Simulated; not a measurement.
# In5CoHo, a composed functional: a self-consistent calculation at fixed positions

Program: an electronic-structure code (development build), plane waves with its own PAW datasets. The cell is strained, with displaced atoms. It was generated, and needn't be a real material.

## Input

Lengths are in Å, energies in eV and positions fractional. Keys for the starting density, mixing and convergence are left out.

```yaml
crystal:
  lattice:
    - [4.607614, -0.037869, 0.007198]
    - [-0.037869, 4.561129, -0.076775]
    - [0.011733, -0.125134, 7.860336]
  atoms:
    - { symbol: In, position: [0.001533, 0.485486, 0.306427] }
    - { symbol: In, position: [0.471288, 0.977868, 0.311566] }
    - { symbol: In, position: [0.999407, 0.493849, 0.704468] }
    - { symbol: In, position: [0.506824, 0.992213, 0.697188] }
    - { symbol: Co, position: [0.008177, 0.020403, 0.509032] }
    - { symbol: In, position: [0.520257, 0.487022, 0.003048] }
    - { symbol: Ho, position: [0.995552, 0.987395, 0.991607] }
kpoints:
  mp_grid: { grid: [4, 4, 3], shift: [0.0, 0.0, 0.0] }
magnetization:
  spin_polarized: false
scf:
  occupations: { method: fermi_dirac }
  lower_state_search: "off"
hamiltonian:
  pseudopotentials: { kind: paw }
  xc: { exchange: pbe, correlation: lda }
basis:
  ecutwfc: 420
```

## Result

- Free energy: -44819.0034 eV per cell, -6402.7148 eV per atom (its zero depends on the PAW datasets)
- Energy extrapolated to zero smearing: -44818.6448 eV per cell
- Valence electrons: 103
- k-points at the start of the run: 26
- Spin: not polarised

Electrons near each atom are the smooth valence density's integral over a sphere (radii in Å: In 1.40, Co 1.39, Ho 1.40). The spheres may overlap, only waves up to 11 Å⁻¹ are summed, and the values aren't ionic charges.

| Atom | Electrons |
|---|---|
| In 1 | 11.50 |
| In 2 | 11.51 |
| In 3 | 11.55 |
| In 4 | 11.53 |
| Co 5 | 16.56 |
| In 6 | 11.53 |
| Ho 7 | 19.02 |

Long-wave Fourier components of the smooth valence density, as its integral over the cell times exp(-iG·r), in electrons:

| h k l | d, Å | Re | Im |
|---|---|---|---|
| 0 0 1 | 7.857 | -0.75 | 2.21 |
| 1 0 0 | 4.607 | 22.1 | -0.44 |
| 0 1 0 | 4.559 | 21.6 | -0.81 |
| 0 1 -1 | 4.000 | -8.60 | 0.25 |
| 1 0 1 | 3.979 | -8.97 | 4.63 |
| 1 0 -1 | 3.970 | -4.98 | 1.16 |
| 0 0 2 | 3.929 | 10.6 | 1.50 |
| 0 1 1 | 3.888 | -7.86 | 3.94 |
| 1 -1 0 | 3.268 | 2.94 | 0.11 |
| 1 1 0 | 3.214 | 3.27 | -4.76 |
| 1 -1 1 | 3.045 | 18.1 | -2.75 |
| 0 1 -2 | 3.025 | 19.8 | -1.55 |
| 1 1 -1 | 2.997 | 20.9 | 4.01 |
| 1 0 2 | 2.993 | 18.8 | 2.02 |

This state isn't known to be the ground state.
